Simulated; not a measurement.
# F6KCsIr, PBE: a self-consistent calculation at fixed positions

Program: an electronic-structure code (development build), plane waves with its own PAW datasets. The cell is a crystal's, with a point defect. It was generated, and needn't be a real material.

## Input

Lengths are in Å, energies in eV and positions fractional. Keys for the starting density, mixing and convergence are left out.

```yaml
crystal:
  lattice:
    - [5.999321, 0.196559, -0.102742]
    - [-2.829435, 5.239106, 0.066019]
    - [-0.082541, 0.013589, 4.841495]
  atoms:
    - { symbol: F, position: [0.157682, 0.832302, 0.219679] }
    - { symbol: F, position: [0.15442, 0.32571, 0.226966] }
    - { symbol: F, position: [0.669616, 0.832468, 0.231326] }
    - { symbol: F, position: [0.833501, 0.158458, 0.770298] }
    - { symbol: F, position: [0.32792, 0.156305, 0.781834] }
    - { symbol: F, position: [0.836113, 0.666127, 0.7544] }
    - { symbol: K, position: [0.360661, 0.680429, 0.688591] }
    - { symbol: Cs, position: [0.666212, 0.351286, 0.282857] }
    - { symbol: Ir, position: [0.006872, 0.010079, 0.978335] }
kpoints:
  mp_grid: { grid: [4, 4, 4], shift: [0.0, 0.5, 0.5] }
magnetization:
  spin_polarized: false
scf:
  occupations: { method: fermi_dirac }
  lower_state_search: "off"
hamiltonian:
  pseudopotentials: { kind: paw }
  xc: pbe
basis:
  ecutwfc: 420
```

## Result

- Free energy: -23996.2175 eV per cell, -2666.2464 eV per atom (its zero depends on the PAW datasets)
- Energy extrapolated to zero smearing: -23996.0972 eV per cell
- Valence electrons: 77
- k-points at the start of the run: 32
- Spin: not polarised

Electrons near each atom are the smooth valence density's integral over a sphere (radii in Å: F 0.96, K 1.40, Cs 1.40, Ir 1.40). The spheres may overlap, only waves up to 11 Å⁻¹ are summed, and the values aren't ionic charges.

| Atom | Electrons |
|---|---|
| F 1 | 6.66 |
| F 2 | 6.64 |
| F 3 | 6.63 |
| F 4 | 6.71 |
| F 5 | 6.67 |
| F 6 | 6.63 |
| K 7 | 7.79 |
| Cs 8 | 6.73 |
| Ir 9 | 15.93 |

Long-wave Fourier components of the smooth valence density, as its integral over the cell times exp(-iG·r), in electrons:

| h k l | d, Å | Re | Im |
|---|---|---|---|
| 1 0 0 | 5.371 | 13.8 | -0.35 |
| 0 1 0 | 5.329 | 14.5 | 1.00 |
| 1 -1 0 | 5.081 | 15.0 | 1.00 |
| 0 0 1 | 4.839 | 14.5 | 2.49 |
| 1 0 -1 | 3.645 | 15.5 | -0.58 |
| 0 1 1 | 3.595 | 15.5 | -0.72 |
| 0 1 -1 | 3.570 | 12.3 | -4.55 |
| 1 -1 -1 | 3.563 | 11.2 | -1.70 |
| 1 0 1 | 3.547 | 11.5 | -1.11 |
| 1 -1 1 | 3.449 | 14.2 | -0.61 |
| 1 1 0 | 3.146 | 7.21 | -3.26 |
| 2 -1 0 | 2.994 | 6.62 | -0.86 |
| 1 -2 0 | 2.972 | 6.60 | 1.37 |
| 2 0 0 | 2.685 | -7.70 | 1.09 |

This state isn't known to be the ground state.
